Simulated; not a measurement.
# O6H6Y2, r2SCAN: a self-consistent calculation at fixed positions

Program: an electronic-structure code (development build), plane waves with its own PAW datasets. The cell is strained, with displaced atoms. It was generated, and needn't be a real material.

## Input

Lengths are in Å, energies in eV and positions fractional. Keys for the starting density, mixing and convergence are left out.

```yaml
crystal:
  lattice:
    - [6.033283, -0.021225, 0.049348]
    - [-3.035023, 5.228766, -0.082925]
    - [0.027933, -0.038074, 3.651687]
  atoms:
    - { symbol: O, position: [0.390741, 0.303276, 0.250581] }
    - { symbol: O, position: [0.067513, 0.394266, 0.759241] }
    - { symbol: O, position: [0.689089, 0.087368, 0.253766] }
    - { symbol: O, position: [0.60453, 0.684158, 0.760681] }
    - { symbol: O, position: [0.924911, 0.615515, 0.207978] }
    - { symbol: O, position: [0.329126, 0.930434, 0.743595] }
    - { symbol: H, position: [0.242332, 0.136993, 0.238427] }
    - { symbol: H, position: [0.133421, 0.263364, 0.752134] }
    - { symbol: H, position: [0.83822, 0.103758, 0.238327] }
    - { symbol: H, position: [0.737907, 0.857947, 0.77083] }
    - { symbol: H, position: [0.87429, 0.743829, 0.230335] }
    - { symbol: H, position: [0.13556, 0.88486, 0.721221] }
    - { symbol: "Y", position: [0.32255, 0.674165, 0.238804] }
    - { symbol: "Y", position: [0.672625, 0.332425, 0.72049] }
kpoints:
  mp_grid: { grid: [4, 4, 5], shift: [0.5, 0.0, 0.0] }
magnetization:
  spin_polarized: false
scf:
  occupations: { method: gaussian, width: 0.1091 }
  lower_state_search: "off"
hamiltonian:
  pseudopotentials: { kind: paw }
  xc: r2scan
basis:
  ecutwfc: 500
```

## Result

- Free energy: -11239.2143 eV per cell, -802.8010 eV per atom (its zero depends on the PAW datasets)
- Energy extrapolated to zero smearing: -11239.2143 eV per cell
- Valence electrons: 64
- k-points at the start of the run: 40
- Spin: not polarised

Electrons near each atom are the smooth valence density's integral over a sphere (radii in Å: O 0.95, H 0.66, Y 1.40). The spheres may overlap, only waves up to 11 Å⁻¹ are summed, and the values aren't ionic charges.

| Atom | Electrons |
|---|---|
| O 1 | 5.91 |
| O 2 | 5.86 |
| O 3 | 6.05 |
| O 4 | 5.92 |
| O 5 | 5.93 |
| O 6 | 5.85 |
| H 7 | 1.12 |
| H 8 | 0.87 |
| H 9 | 1.42 |
| H 10 | 1.12 |
| H 11 | 1.06 |
| H 12 | 0.86 |
| Y 13 | 8.88 |
| Y 14 | 8.96 |

Long-wave Fourier components of the smooth valence density, as its integral over the cell times exp(-iG·r), in electrons:

| h k l | d, Å | Re | Im |
|---|---|---|---|
| 1 -1 0 | 5.238 | -11.2 | -0.76 |
| 0 1 0 | 5.217 | -8.65 | -0.26 |
| 1 0 0 | 5.207 | -9.04 | 0.34 |
| 0 0 1 | 3.651 | 1.02 | 0.01 |
| 1 -1 1 | 3.030 | 1.32 | 0.53 |
| 1 -2 0 | 3.022 | -0.17 | -0.18 |
| 0 1 -1 | 3.022 | -2.82 | 2.75 |
| 2 -1 0 | 3.016 | -0.84 | 0.48 |
| 1 1 0 | 3.004 | -1.21 | -0.08 |
| 1 0 1 | 2.993 | -0.78 | -0.77 |
| 1 0 -1 | 2.985 | 3.76 | 0.12 |
| 0 1 1 | 2.961 | 0.41 | 1.42 |
| 1 -1 -1 | 2.961 | -0.48 | 0.52 |
| 2 -2 0 | 2.619 | -3.07 | -1.16 |

This state isn't known to be the ground state.
